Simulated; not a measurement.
# CdMgC2F6, a composed functional: a self-consistent calculation at fixed positions

Program: an electronic-structure code (development build), plane waves with its own PAW datasets. The cell is a known structure type with other elements put in, at an estimated volume. It was generated, and needn't be a real material.

## Input

Lengths are in Å, energies in eV and positions fractional. Keys for the starting density, mixing and convergence are left out.

```yaml
crystal:
  lattice:
    - [2.547358, 4.41215, 0.0]
    - [-2.547358, 4.41215, 0.0]
    - [0.0, -2.941433, 5.560429]
  atoms:
    - { symbol: Cd, position: [0.0, 0.0, 0.0] }
    - { symbol: Mg, position: [0.5, 0.5, 0.5] }
    - { symbol: C, position: [0.2435, 0.2435, 0.7305] }
    - { symbol: C, position: [0.7565, 0.7565, 0.2695] }
    - { symbol: F, position: [0.7618, 0.7662, 0.8367] }
    - { symbol: F, position: [0.3087, 0.7618, 0.8367] }
    - { symbol: F, position: [0.7662, 0.3087, 0.8367] }
    - { symbol: F, position: [0.2382, 0.2338, 0.1633] }
    - { symbol: F, position: [0.6913, 0.2382, 0.1633] }
    - { symbol: F, position: [0.2338, 0.6913, 0.1633] }
kpoints:
  mp_grid: { grid: [4, 4, 3], shift: [0.5, 0.5, 0.0] }
magnetization:
  spin_polarized: false
scf:
  occupations: { method: fermi_dirac }
  lower_state_search: "off"
hamiltonian:
  pseudopotentials: { kind: paw }
  xc: { exchange: slater, correlation: pbe }
basis:
  ecutwfc: 420
```

## Result

- Free energy: -15113.1491 eV per cell, -1511.3149 eV per atom (its zero depends on the PAW datasets)
- Energy extrapolated to zero smearing: -15112.9673 eV per cell
- Valence electrons: 80
- k-points at the start of the run: 24
- Spin: not polarised

Electrons near each atom are the smooth valence density's integral over a sphere (radii in Å: Cd 1.40, Mg 1.40, C 1.06, F 0.96). The spheres may overlap, only waves up to 11 Å⁻¹ are summed, and the values aren't ionic charges.

| Atom | Electrons |
|---|---|
| Cd 1 | 21.02 |
| Mg 2 | 8.69 |
| C 3 | 2.73 |
| C 4 | 2.73 |
| F 5 | 6.69 |
| F 6 | 6.69 |
| F 7 | 6.69 |
| F 8 | 6.69 |
| F 9 | 6.69 |
| F 10 | 6.69 |

Long-wave Fourier components of the smooth valence density, as its integral over the cell times exp(-iG·r), in electrons:

| h k l | d, Å | Re | Im |
|---|---|---|---|
| 0 0 1 | 5.560 | 28.4 | 0.00 |
| 1 0 0 | 4.266 | 5.95 | 0.00 |
| 0 1 0 | 4.266 | 5.95 | 0.00 |
| 1 1 -1 | 4.266 | 5.95 | 0.00 |
| 1 0 -1 | 3.900 | 27.7 | 0.00 |
| 0 1 -1 | 3.900 | 27.7 | 0.00 |
| 1 1 0 | 3.900 | 27.7 | 0.00 |
| 1 0 1 | 3.031 | 13.4 | 0.00 |
| 0 1 1 | 3.031 | 13.4 | 0.00 |
| 1 1 -2 | 3.031 | 13.4 | 0.00 |
| 0 0 2 | 2.780 | 1.49 | 0.00 |
| 0 1 -2 | 2.661 | 16.6 | 0.00 |
| 1 0 -2 | 2.661 | 16.6 | 0.00 |
| 1 1 1 | 2.661 | 16.6 | 0.00 |

This state isn't known to be the ground state.
